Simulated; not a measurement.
# Pt2Nb, a composed functional: a self-consistent calculation at fixed positions

Program: an electronic-structure code (development build), plane waves with its own PAW datasets. The cell matches entry 1523673 of the Crystallography Open Database, at 1.006 times its volume per atom.

## Input

Lengths are in Å, energies in eV and positions fractional. Keys for the starting density, mixing and convergence are left out.

```yaml
crystal:
  lattice:
    - [-1.40335412, 4.23811942, 1.97952593]
    - [1.40335412, -4.23811942, 1.97952593]
    - [1.40335412, 4.23811942, -1.97952593]
  atoms:
    - { symbol: Pt, position: [0.337, 0.0, 0.337] }
    - { symbol: Pt, position: [0.663, 0.0, 0.663] }
    - { symbol: Nb, position: [0.0, 0.0, 0.0] }
kpoints:
  mp_grid: { grid: [5, 8, 7], shift: [0.5, 0.0, 0.0] }
magnetization:
  spin_polarized: false
scf:
  occupations: { method: cold, width: 0.0217 }
  lower_state_search: "off"
hamiltonian:
  pseudopotentials: { kind: paw }
  xc: { exchange: rpw86, correlation: pbe }
basis:
  ecutwfc: 420
```

## Result

- Free energy: -29796.5663 eV per cell, -9932.1888 eV per atom (its zero depends on the PAW datasets)
- Energy extrapolated to zero smearing: -29796.5662 eV per cell
- Valence electrons: 49
- k-points at the start of the run: 141
- Spin: not polarised

Electrons near each atom are the smooth valence density's integral over a sphere (radii in Å: Pt 1.40, Nb 1.40). The spheres may overlap, only waves up to 11 Å⁻¹ are summed, and the values aren't ionic charges.

| Atom | Electrons |
|---|---|
| Pt 1 | 17.18 |
| Pt 2 | 17.18 |
| Nb 3 | 11.48 |

Long-wave Fourier components of the smooth valence density, as its integral over the cell times exp(-iG·r), in electrons:

| h k l | d, Å | Re | Im |
|---|---|---|---|
| 1 -1 1 | 4.238 | -3.51 | 0.00 |
| 0 1 -1 | 3.587 | -4.94 | 0.00 |
| 1 0 0 | 3.587 | -4.94 | 0.00 |
| 0 0 1 | 2.664 | -4.18 | 0.00 |
| 1 -1 0 | 2.664 | -4.18 | 0.00 |
| 1 -2 2 | 2.300 | 20.5 | 0.00 |
| 2 -1 1 | 2.300 | 20.5 | 0.00 |
| 0 1 0 | 2.290 | 20.4 | 0.00 |
| 1 0 -1 | 2.290 | 20.4 | 0.00 |
| 2 -2 2 | 2.119 | -4.01 | 0.00 |
| 0 1 -2 | 2.014 | -2.20 | 0.00 |
| 1 0 1 | 2.014 | -2.20 | 0.00 |
| 1 -2 1 | 2.014 | -2.20 | 0.00 |
| 2 -1 0 | 2.014 | -2.20 | 0.00 |

This state isn't known to be the ground state.
